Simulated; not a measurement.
# Tb3Sb4Os4, revPBE: a self-consistent calculation at fixed positions

Program: an electronic-structure code (development build), plane waves with its own PAW datasets. The cell is a known structure type with other elements put in, at an estimated volume. It was generated, and needn't be a real material.

## Input

Lengths are in Å, energies in eV and positions fractional. Keys for the starting density, mixing and convergence are left out.

```yaml
crystal:
  lattice:
    - [0.0, 0.0, 4.474823]
    - [0.0, -7.073206, 0.0]
    - [7.426238, 3.536603, -2.237411]
  atoms:
    - { symbol: Tb, position: [0.1309, 0.1309, 0.2618] }
    - { symbol: Tb, position: [0.8691, 0.8691, 0.7382] }
    - { symbol: Tb, position: [0.0, 0.5, 0.0] }
    - { symbol: Sb, position: [0.2158, 0.7158, 0.4316] }
    - { symbol: Sb, position: [0.7842, 0.2842, 0.5684] }
    - { symbol: Os, position: [0.3294, 0.1424, 0.6588] }
    - { symbol: Os, position: [0.6706, 0.8576, 0.3412] }
    - { symbol: Os, position: [0.3294, 0.5164, 0.6588] }
    - { symbol: Os, position: [0.6706, 0.4836, 0.3412] }
    - { symbol: Sb, position: [0.5, 0.807, 0.0] }
    - { symbol: Sb, position: [0.5, 0.193, 0.0] }
kpoints:
  mp_grid: { grid: [4, 3, 3], shift: [0.5, 0.0, 0.0] }
magnetization:
  spin_polarized: false
scf:
  occupations: { method: fermi_dirac }
  lower_state_search: "off"
hamiltonian:
  pseudopotentials: { kind: paw }
  xc: revpbe
basis:
  ecutwfc: 420
```

## Result

- Free energy: -101379.7398 eV per cell, -9216.3400 eV per atom (its zero depends on the PAW datasets)
- Energy extrapolated to zero smearing: -101378.4887 eV per cell
- Valence electrons: 181
- k-points at the start of the run: 12
- Spin: not polarised

Electrons near each atom are the smooth valence density's integral over a sphere (radii in Å: Tb 1.40, Sb 1.40, Os 1.40). The spheres may overlap, only waves up to 11 Å⁻¹ are summed, and the values aren't ionic charges.

| Atom | Electrons |
|---|---|
| Tb 1 | 16.91 |
| Tb 2 | 16.91 |
| Tb 3 | 16.88 |
| Sb 4 | 13.41 |
| Sb 5 | 13.41 |
| Os 6 | 14.85 |
| Os 7 | 14.85 |
| Os 8 | 14.85 |
| Os 9 | 14.85 |
| Sb 10 | 13.37 |
| Sb 11 | 13.37 |

Long-wave Fourier components of the smooth valence density, as its integral over the cell times exp(-iG·r), in electrons:

| h k l | d, Å | Re | Im |
|---|---|---|---|
| 0 0 1 | 7.426 | -14.3 | 0.00 |
| 0 1 0 | 6.386 | -0.72 | 0.00 |
| 0 1 -1 | 6.386 | -0.72 | 0.00 |
| 1 0 -1 | 4.285 | -6.56 | 0.00 |
| 1 0 0 | 4.285 | -6.56 | 0.00 |
| 0 1 -2 | 4.056 | 2.45 | 0.00 |
| 0 1 1 | 4.056 | 2.45 | 0.00 |
| 1 1 -1 | 3.782 | 2.44 | 0.00 |
| 1 -1 0 | 3.782 | 2.44 | 0.00 |
| 0 0 2 | 3.713 | 2.82 | 0.00 |
| 0 2 -1 | 3.537 | 14.3 | 0.00 |
| 1 1 -2 | 3.370 | -12.2 | 0.00 |
| 1 -1 -1 | 3.370 | -12.2 | 0.00 |
| 1 1 0 | 3.370 | -12.2 | 0.00 |

This state isn't known to be the ground state.
